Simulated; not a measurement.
# Hf3, PBE with spin-orbit coupling: a self-consistent calculation at fixed positions

Program: an electronic-structure code (development build), plane waves with its own PAW datasets. The cell is a known structure type with other elements put in, then strained and with its atoms displaced. It was generated, and needn't be a real material.

## Input

Lengths are in Å, energies in eV and positions fractional. Keys for the starting density, mixing and convergence are left out.

```yaml
crystal:
  lattice:
    - [0.000617, 3.291306, -0.003452]
    - [3.291215, 0.000617, -0.004802]
    - [1.65435, 1.652024, -5.774898]
  atoms:
    - { symbol: Hf, position: [0.305989, 0.32903, 0.335867] }
    - { symbol: Hf, position: [0.673739, 0.67111, 0.67313] }
    - { symbol: Hf, position: [0.001788, 0.074481, 0.973227] }
kpoints:
  mp_grid: { grid: [6, 6, 3], shift: [0.5, 0.5, 0.0] }
magnetization:
  noncollinear: true
  spin_orbit: true
scf:
  occupations: { method: fermi_dirac }
hamiltonian:
  pseudopotentials: { kind: paw_fr }
  xc: pbe
basis:
  ecutwfc: 420
```

## Result

- Free energy: -47219.2801 eV per cell, -15739.7600 eV per atom (its zero depends on the PAW datasets)
- Energy extrapolated to zero smearing: -47219.2000 eV per cell
- Valence electrons: 78
- k-points at the start of the run: 54
- Spin: spinor wavefunctions, with every site's spin moment under 0.01 μB

Electrons near each atom are the smooth valence density's integral over a sphere (radii in Å: Hf 1.40). The spheres may overlap, only waves up to 11 Å⁻¹ are summed, and the values aren't ionic charges.

| Atom | Electrons |
|---|---|
| Hf 1 | 24.06 |
| Hf 2 | 24.24 |
| Hf 3 | 24.19 |

Long-wave Fourier components of the smooth valence density, as its integral over the cell times exp(-iG·r), in electrons:

| h k l | d, Å | Re | Im |
|---|---|---|---|
| 0 0 1 | 5.771 | 0.18 | 4.52 |
| 0 1 1 | 3.167 | -2.02 | -4.80 |
| 1 0 1 | 3.167 | -3.83 | 2.04 |
| 1 0 0 | 3.163 | 3.51 | -1.11 |
| 0 1 0 | 3.163 | -1.08 | -8.10 |
| 0 0 2 | 2.885 | -1.63 | 6.59 |
| 0 1 2 | 2.505 | 45.3 | -3.72 |
| 1 0 2 | 2.504 | 44.4 | 5.05 |
| 1 0 -1 | 2.498 | 44.9 | 0.06 |
| 0 1 -1 | 2.497 | 42.4 | -8.14 |
| 1 1 1 | 2.328 | 41.6 | -3.36 |
| 1 -1 0 | 2.327 | 41.0 | 8.07 |
| 1 1 2 | 2.161 | 3.67 | -1.93 |
| 1 -1 -1 | 2.158 | -1.99 | 2.38 |

This state isn't known to be the ground state.
